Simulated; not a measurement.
# RbSbSe2, a composed functional: a self-consistent calculation at fixed positions

Program: an electronic-structure code (development build), plane waves with its own PAW datasets. The cell is a known structure type with other elements put in, at an estimated volume, with no exact symmetry. It was generated, and needn't be a real material.

## Input

Lengths are in Å, energies in eV and positions fractional. Keys for the starting density, mixing and convergence are left out.

```yaml
crystal:
  lattice:
    - [4.19276766, -0.10631828, -0.02801415]
    - [-2.18845782, 3.70567064, 0.07441526]
    - [-2.17750284, 1.39622257, 7.75585571]
  atoms:
    - { symbol: Rb, position: [0.53791, 0.50695, 0.501642] }
    - { symbol: Sb, position: [0.968518, 0.957552, 0.004109] }
    - { symbol: Se, position: [0.204898, 0.784071, 0.689642] }
    - { symbol: Se, position: [0.822147, 0.332367, 0.250672] }
kpoints:
  mp_grid: { grid: [5, 5, 3], shift: [0.5, 0.0, 0.0] }
magnetization:
  spin_polarized: false
scf:
  occupations: { method: fermi_dirac }
  lower_state_search: "off"
hamiltonian:
  pseudopotentials: { kind: paw }
  xc: { exchange: { rpbe: 0.39, rpw86: 0.61 }, correlation: pbe }
basis:
  ecutwfc: 420
```

## Result

- Free energy: -20794.3822 eV per cell, -5198.5956 eV per atom (its zero depends on the PAW datasets)
- Energy extrapolated to zero smearing: -20794.3790 eV per cell
- Valence electrons: 56
- k-points at the start of the run: 38
- Spin: not polarised

Electrons near each atom are the smooth valence density's integral over a sphere (radii in Å: Rb 1.40, Sb 1.40, Se 1.40). The spheres may overlap, only waves up to 11 Å⁻¹ are summed, and the values aren't ionic charges.

| Atom | Electrons |
|---|---|
| Rb 1 | 7.68 |
| Sb 2 | 12.70 |
| Se 3 | 14.97 |
| Se 4 | 14.93 |

Long-wave Fourier components of the smooth valence density, as the integral over the cell of the density times exp(-iG·r), in electrons:

| h k l | d, Å | Re | Im |
|---|---|---|---|
| 0 0 1 | 7.718 | 0.07 | -1.24 |
| 0 0 2 | 3.859 | -5.88 | -9.19 |
| 1 -1 -1 | 3.683 | 4.39 | 0.51 |
| 0 1 0 | 3.585 | 1.09 | 4.11 |
| 1 0 0 | 3.518 | 13.4 | 2.31 |
| 0 1 1 | 3.512 | -7.61 | 6.06 |
| 1 -1 0 | 3.509 | -7.73 | -8.09 |
| 1 0 -1 | 3.394 | -8.15 | 7.23 |
| 1 -1 -2 | 3.165 | 35.7 | -3.03 |
| 0 1 -1 | 3.042 | 31.4 | -9.22 |
| 1 0 1 | 3.038 | 31.3 | 2.45 |
| 0 1 2 | 2.912 | 15.2 | 2.14 |
| 1 -1 1 | 2.860 | 12.0 | 3.77 |
| 1 0 -2 | 2.813 | 4.59 | 2.76 |

This state isn't known to be the ground state.
